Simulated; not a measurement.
# Pt6Y2P2, PBE: a self-consistent calculation at fixed positions

Program: an electronic-structure code (development build), plane waves with its own PAW datasets. The cell is a known structure type with other elements put in, then strained and with its atoms displaced. It was generated, and needn't be a real material.

## Input

Lengths are in Å, energies in eV and positions fractional. Keys for the starting density, mixing and convergence are left out.

```yaml
crystal:
  lattice:
    - [5.532967, 0.042839, -0.032581]
    - [0.042839, 5.664704, 0.016441]
    - [-0.030745, 0.015514, 5.331773]
  atoms:
    - { symbol: Pt, position: [0.99449, 0.49685, 0.144416] }
    - { symbol: Pt, position: [0.505634, 0.00177, 0.853781] }
    - { symbol: Pt, position: [0.250506, 0.249213, 0.506886] }
    - { symbol: Pt, position: [0.253443, 0.744908, 0.497736] }
    - { symbol: Pt, position: [0.752233, 0.757706, 0.50334] }
    - { symbol: Pt, position: [0.747836, 0.249977, 0.502189] }
    - { symbol: "Y", position: [0.005502, 0.01106, 0.008735] }
    - { symbol: "Y", position: [0.497959, 0.495787, 0.99371] }
    - { symbol: P, position: [0.006613, 0.506383, 0.723921] }
    - { symbol: P, position: [0.498355, 0.997118, 0.277063] }
kpoints:
  mp_grid: { grid: [3, 3, 4], shift: [0.5, 0.0, 0.5] }
magnetization:
  spin_polarized: false
scf:
  occupations: { method: fermi_dirac }
  lower_state_search: "off"
hamiltonian:
  pseudopotentials: { kind: paw }
  xc: pbe
basis:
  ecutwfc: 420
```

## Result

- Free energy: -84356.1391 eV per cell, -8435.6139 eV per atom (its zero depends on the PAW datasets)
- Energy extrapolated to zero smearing: -84356.0614 eV per cell
- Valence electrons: 140
- k-points at the start of the run: 18
- Spin: not polarised

Electrons near each atom are the smooth valence density's integral over a sphere (radii in Å: Pt 1.40, Y 1.40, P 1.39). The spheres may overlap, only waves up to 11 Å⁻¹ are summed, and the values aren't ionic charges.

| Atom | Electrons |
|---|---|
| Pt 1 | 17.35 |
| Pt 2 | 17.36 |
| Pt 3 | 17.32 |
| Pt 4 | 17.31 |
| Pt 5 | 17.34 |
| Pt 6 | 17.27 |
| Y 7 | 8.89 |
| Y 8 | 8.89 |
| P 9 | 5.69 |
| P 10 | 5.68 |

Long-wave Fourier components of the smooth valence density, as its integral over the cell times exp(-iG·r), in electrons:

| h k l | d, Å | Re | Im |
|---|---|---|---|
| 0 1 0 | 5.664 | 0.32 | -1.12 |
| 1 0 0 | 5.532 | -0.38 | 0.49 |
| 0 0 1 | 5.331 | -26.6 | 0.95 |
| 1 1 0 | 3.988 | -18.5 | 0.72 |
| 1 -1 0 | 3.928 | -18.3 | 1.18 |
| 0 1 1 | 3.894 | 0.06 | 14.0 |
| 0 1 -1 | 3.871 | -0.93 | -15.8 |
| 1 0 -1 | 3.862 | 0.46 | 16.4 |
| 1 0 1 | 3.817 | 0.43 | -15.8 |
| 1 1 -1 | 3.200 | -1.28 | -0.51 |
| 1 1 1 | 3.187 | -3.70 | -2.32 |
| 1 -1 -1 | 3.181 | -2.12 | -1.16 |
| 1 -1 1 | 3.144 | -2.78 | 0.00 |
| 0 2 0 | 2.832 | -7.81 | -0.07 |

This state isn't known to be the ground state.
